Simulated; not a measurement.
# SnMnNi2, a composed functional: a self-consistent calculation at fixed positions

Program: an electronic-structure code (development build), plane waves with its own PAW datasets. The cell is a known structure type with other elements put in, at an estimated volume. It was generated, and needn't be a real material.

## Input

Lengths are in Å, energies in eV and positions fractional. Keys for the starting density, mixing and convergence are left out.

```yaml
crystal:
  lattice:
    - [0.0, 2.959848, 2.959848]
    - [2.959848, 0.0, 2.959848]
    - [2.959848, 2.959848, 0.0]
  atoms:
    - { symbol: Sn, position: [0.5, 0.5, 0.5] }
    - { symbol: Mn, position: [0.0, 0.0, 0.0] }
    - { symbol: Ni, position: [0.25, 0.25, 0.25] }
    - { symbol: Ni, position: [0.75, 0.75, 0.75] }
kpoints:
  mp_grid: { grid: [5, 5, 5], shift: [0.0, 0.0, 0.0] }
magnetization:
  spin_polarized: false
scf:
  occupations: { method: fermi_dirac }
  lower_state_search: "off"
hamiltonian:
  pseudopotentials: { kind: paw }
  xc:
    exchange: { pbe: { weight: 1.0, kappa: 0.687, mu: 0.1778 } }
    correlation: { pbe: { weight: 1.0, beta: 0.0446 } }
basis:
  ecutwfc: 420
```

## Result

- Free energy: -21538.6111 eV per cell, -5384.6528 eV per atom (its zero depends on the PAW datasets)
- Energy extrapolated to zero smearing: -21538.4662 eV per cell
- Valence electrons: 65
- k-points at the start of the run: 10
- Spin: not polarised

Electrons near each atom are the smooth valence density's integral over a sphere (radii in Å: Sn 1.40, Mn 1.40, Ni 1.38). The spheres may overlap, only waves up to 11 Å⁻¹ are summed, and the values aren't ionic charges.

| Atom | Electrons |
|---|---|
| Sn 1 | 12.78 |
| Mn 2 | 14.77 |
| Ni 3 | 17.96 |
| Ni 4 | 17.96 |

Long-wave Fourier components of the smooth valence density, as its integral over the cell times exp(-iG·r), in electrons:

| h k l | d, Å | Re | Im |
|---|---|---|---|
| 0 0 1 | 3.418 | 2.18 | 0.00 |
| 0 1 0 | 3.418 | 2.18 | 0.00 |
| 1 0 0 | 3.418 | 2.18 | 0.00 |
| 1 1 1 | 3.418 | 2.18 | 0.00 |
| 0 1 1 | 2.960 | -8.73 | 0.00 |
| 1 0 1 | 2.960 | -8.73 | 0.00 |
| 1 1 0 | 2.960 | -8.73 | 0.00 |
| 0 1 -1 | 2.093 | 35.1 | 0.00 |
| 1 0 -1 | 2.093 | 35.1 | 0.00 |
| 1 1 2 | 2.093 | 35.1 | 0.00 |
| 1 2 1 | 2.093 | 35.1 | 0.00 |
| 1 -1 0 | 2.093 | 35.1 | 0.00 |
| 2 1 1 | 2.093 | 35.1 | 0.00 |
| 0 1 2 | 1.785 | 2.16 | 0.00 |

This state isn't known to be the ground state.
